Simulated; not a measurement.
# Sr2Ir4, PBE: a self-consistent calculation at fixed positions

Program: an electronic-structure code (development build), plane waves with its own PAW datasets. The cell is strained, with displaced atoms. It was generated, and needn't be a real material.

## Input

Lengths are in Å, energies in eV and positions fractional. Keys for the starting density, mixing and convergence are left out.

```yaml
crystal:
  lattice:
    - [-0.004374, 3.960815, 3.975771]
    - [4.065271, -0.036601, 4.007998]
    - [4.098333, 4.026104, -0.069663]
  atoms:
    - { symbol: Sr, position: [0.996012, 0.007747, 0.991841] }
    - { symbol: Sr, position: [0.278066, 0.231693, 0.24261] }
    - { symbol: Ir, position: [0.651973, 0.587534, 0.626098] }
    - { symbol: Ir, position: [0.141626, 0.626235, 0.637981] }
    - { symbol: Ir, position: [0.633757, 0.617, 0.111722] }
    - { symbol: Ir, position: [0.617611, 0.152303, 0.620045] }
kpoints:
  mp_grid: { grid: [4, 4, 4], shift: [0.0, 0.5, 0.0] }
magnetization:
  spin_polarized: false
scf:
  occupations: { method: fermi_dirac }
  lower_state_search: "off"
hamiltonian:
  pseudopotentials: { kind: paw }
  xc: pbe
basis:
  ecutwfc: 420
```

## Result

- Free energy: -54830.4024 eV per cell, -9138.4004 eV per atom (its zero depends on the PAW datasets)
- Energy extrapolated to zero smearing: -54830.2934 eV per cell
- Valence electrons: 88
- k-points at the start of the run: 32
- Spin: not polarised

Electrons near each atom are the smooth valence density's integral over a sphere (radii in Å: Sr 1.40, Ir 1.40). The spheres may overlap, only waves up to 11 Å⁻¹ are summed, and the values aren't ionic charges.

| Atom | Electrons |
|---|---|
| Sr 1 | 8.11 |
| Sr 2 | 8.11 |
| Ir 3 | 15.79 |
| Ir 4 | 15.75 |
| Ir 5 | 15.73 |
| Ir 6 | 15.79 |

Long-wave Fourier components of the smooth valence density, as its integral over the cell times exp(-iG·r), in electrons:

| h k l | d, Å | Re | Im |
|---|---|---|---|
| 0 0 1 | 4.731 | -10.5 | 13.9 |
| 0 1 0 | 4.680 | -15.5 | 7.48 |
| 1 0 0 | 4.629 | -12.5 | 13.0 |
| 1 1 1 | 4.622 | -14.3 | -9.16 |
| 0 1 1 | 4.084 | 1.89 | -0.83 |
| 1 1 0 | 4.026 | 3.74 | 0.07 |
| 1 0 1 | 4.011 | 0.76 | 1.30 |
| 1 0 -1 | 2.880 | 8.45 | -0.90 |
| 0 1 -1 | 2.878 | 8.43 | 5.12 |
| 1 1 2 | 2.871 | 8.31 | -4.75 |
| 1 2 1 | 2.854 | 8.92 | -0.57 |
| 1 -1 0 | 2.852 | 7.75 | -6.76 |
| 2 1 1 | 2.806 | 8.66 | 2.93 |
| 0 1 2 | 2.472 | 11.6 | 16.7 |

This state isn't known to be the ground state.
